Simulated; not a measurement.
# La2Fe2O6, PBE with spin-orbit coupling: a self-consistent calculation at fixed positions

Program: an electronic-structure code (development build), plane waves with its own PAW datasets. The cell is strained, with displaced atoms. It was generated, and needn't be a real material.

## Input

Lengths are in Å, energies in eV and positions fractional. Keys for the starting density, mixing and convergence are left out.

```yaml
crystal:
  lattice:
    - [2.698191, 1.489306, 4.356965]
    - [-2.772629, 1.566769, 4.375301]
    - [0.029866, -3.282825, 4.446914]
  atoms:
    - { symbol: La, position: [0.258495, 0.256249, 0.248525] }
    - { symbol: La, position: [0.742999, 0.758805, 0.747654] }
    - { symbol: Fe, position: [0.005037, 0.002491, 0.995347] }
    - { symbol: Fe, position: [0.497416, 0.504599, 0.504872] }
    - { symbol: O, position: [0.306844, 0.201626, 0.744652] }
    - { symbol: O, position: [0.75517, 0.306686, 0.184622] }
    - { symbol: O, position: [0.193922, 0.747302, 0.310162] }
    - { symbol: O, position: [0.695263, 0.811404, 0.254605] }
    - { symbol: O, position: [0.252997, 0.692988, 0.796671] }
    - { symbol: O, position: [0.814211, 0.257917, 0.685626] }
kpoints:
  mp_grid: { grid: [4, 4, 4], shift: [0.0, 0.5, 0.0] }
magnetization:
  noncollinear: true
  spin_orbit: true
scf:
  occupations: { method: gaussian, width: 0.1203 }
hamiltonian:
  pseudopotentials: { kind: paw_fr }
  xc: pbe
basis:
  ecutwfc: 420
```

## Result

- Free energy: -24884.5888 eV per cell, -2488.4589 eV per atom (its zero depends on the PAW datasets)
- Energy extrapolated to zero smearing: -24884.5332 eV per cell
- Valence electrons: 90
- k-points at the start of the run: 32
- Spin: spinor wavefunctions, with every site's spin moment under 0.01 μB

Electrons near each atom are the smooth valence density's integral over a sphere (radii in Å: La 1.40, Fe 1.40, O 0.95). The spheres may overlap, only waves up to 11 Å⁻¹ are summed, and the values aren't ionic charges.

| Atom | Electrons |
|---|---|
| La 1 | 8.20 |
| La 2 | 8.20 |
| Fe 3 | 16.55 |
| Fe 4 | 16.66 |
| O 5 | 5.71 |
| O 6 | 5.68 |
| O 7 | 5.68 |
| O 8 | 5.69 |
| O 9 | 5.70 |
| O 10 | 5.68 |

Long-wave Fourier components of the smooth valence density, as its integral over the cell times exp(-iG·r), in electrons:

| h k l | d, Å | Re | Im |
|---|---|---|---|
| 0 0 1 | 4.566 | -0.77 | 0.95 |
| 0 1 0 | 4.505 | -0.38 | 0.02 |
| 1 0 0 | 4.392 | -0.29 | -0.70 |
| 1 1 1 | 4.391 | 0.95 | 0.28 |
| 1 0 1 | 3.905 | 23.1 | 0.11 |
| 0 1 1 | 3.867 | 22.8 | -1.18 |
| 1 1 0 | 3.821 | 22.7 | -0.31 |
| 0 1 -1 | 2.800 | 19.4 | -0.69 |
| 1 1 2 | 2.761 | 21.1 | -1.86 |
| 1 -1 0 | 2.735 | 18.8 | 1.11 |
| 1 0 -1 | 2.732 | 18.5 | 0.24 |
| 1 2 1 | 2.705 | 20.7 | -1.69 |
| 2 1 1 | 2.668 | 20.4 | -0.21 |
| 1 0 2 | 2.389 | 10.2 | 1.16 |

This state isn't known to be the ground state.
